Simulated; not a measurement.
# KFeC2, r2SCANh: a self-consistent calculation at fixed positions

Program: an electronic-structure code (development build), plane waves with its own PAW datasets. The cell is a known structure type with other elements put in, then strained and with its atoms displaced. It was generated, and needn't be a real material.

## Input

Lengths are in Å, energies in eV and positions fractional. Keys for the starting density, mixing and convergence are left out.

```yaml
crystal:
  lattice:
    - [0.872181, -3.206508, 0.023856]
    - [-0.016182, 1.745966, -2.924919]
    - [5.350545, 3.274164, 0.052318]
  atoms:
    - { symbol: K, position: [0.96198, 0.972866, 0.990109] }
    - { symbol: Fe, position: [0.484026, 0.471298, 0.490407] }
    - { symbol: C, position: [0.201522, 0.755364, 0.660335] }
    - { symbol: C, position: [0.792044, 0.25622, 0.359956] }
kpoints:
  mp_grid: { grid: [4, 4, 2], shift: [0, 0, 0] }
magnetization:
  spin_polarized: false
scf:
  occupations: { method: cold, width: 0.0642 }
hamiltonian:
  pseudopotentials: { kind: paw }
  xc: r2scanh
basis:
  ecutwfc: 500
```

## Result

The hybrid ran on the mesh above. Its free energy and density were then corrected to a 6×6×3 mesh, by adding the change that an r2SCAN run showed between the two meshes.

- Free energy: -6523.2569 eV per cell, -1630.8142 eV per atom (its zero depends on the PAW datasets)
- Valence electrons: 33
- k-points at the start of the run: 20
- Spin: not polarised

Electrons near each atom are the smooth valence density's integral over a sphere (radii in Å: K 1.40, Fe 1.40, C 1.06). The spheres may overlap, only waves up to 11 Å⁻¹ are summed, and the values aren't ionic charges.

| Atom | Electrons |
|---|---|
| K 1 | 7.95 |
| Fe 2 | 16.07 |
| C 3 | 3.36 |
| C 4 | 3.47 |

Long-wave Fourier components of the smooth valence density, as its integral over the cell times exp(-iG·r), in electrons:

| h k l | d, Å | Re | Im |
|---|---|---|---|
| 0 0 1 | 5.964 | -11.2 | -0.14 |
| 0 0 2 | 2.982 | 14.5 | 2.19 |
| 0 1 0 | 2.917 | -6.20 | -1.23 |
| 1 -1 -1 | 2.877 | -4.69 | 1.82 |
| 1 0 0 | 2.827 | -5.12 | 0.05 |
| 0 1 1 | 2.778 | 11.8 | 4.06 |
| 1 -1 0 | 2.771 | 11.6 | -0.80 |
| 1 0 -1 | 2.754 | 11.6 | 0.93 |
| 0 1 -1 | 2.487 | 17.0 | 1.80 |
| 1 -1 -2 | 2.442 | 15.7 | -1.87 |
| 1 0 1 | 2.393 | 15.4 | 2.61 |
| 1 0 -2 | 2.266 | -3.39 | 0.96 |
| 1 -1 1 | 2.260 | -3.49 | 0.69 |
| 0 1 2 | 2.248 | -2.74 | -2.26 |

This state isn't known to be the ground state.
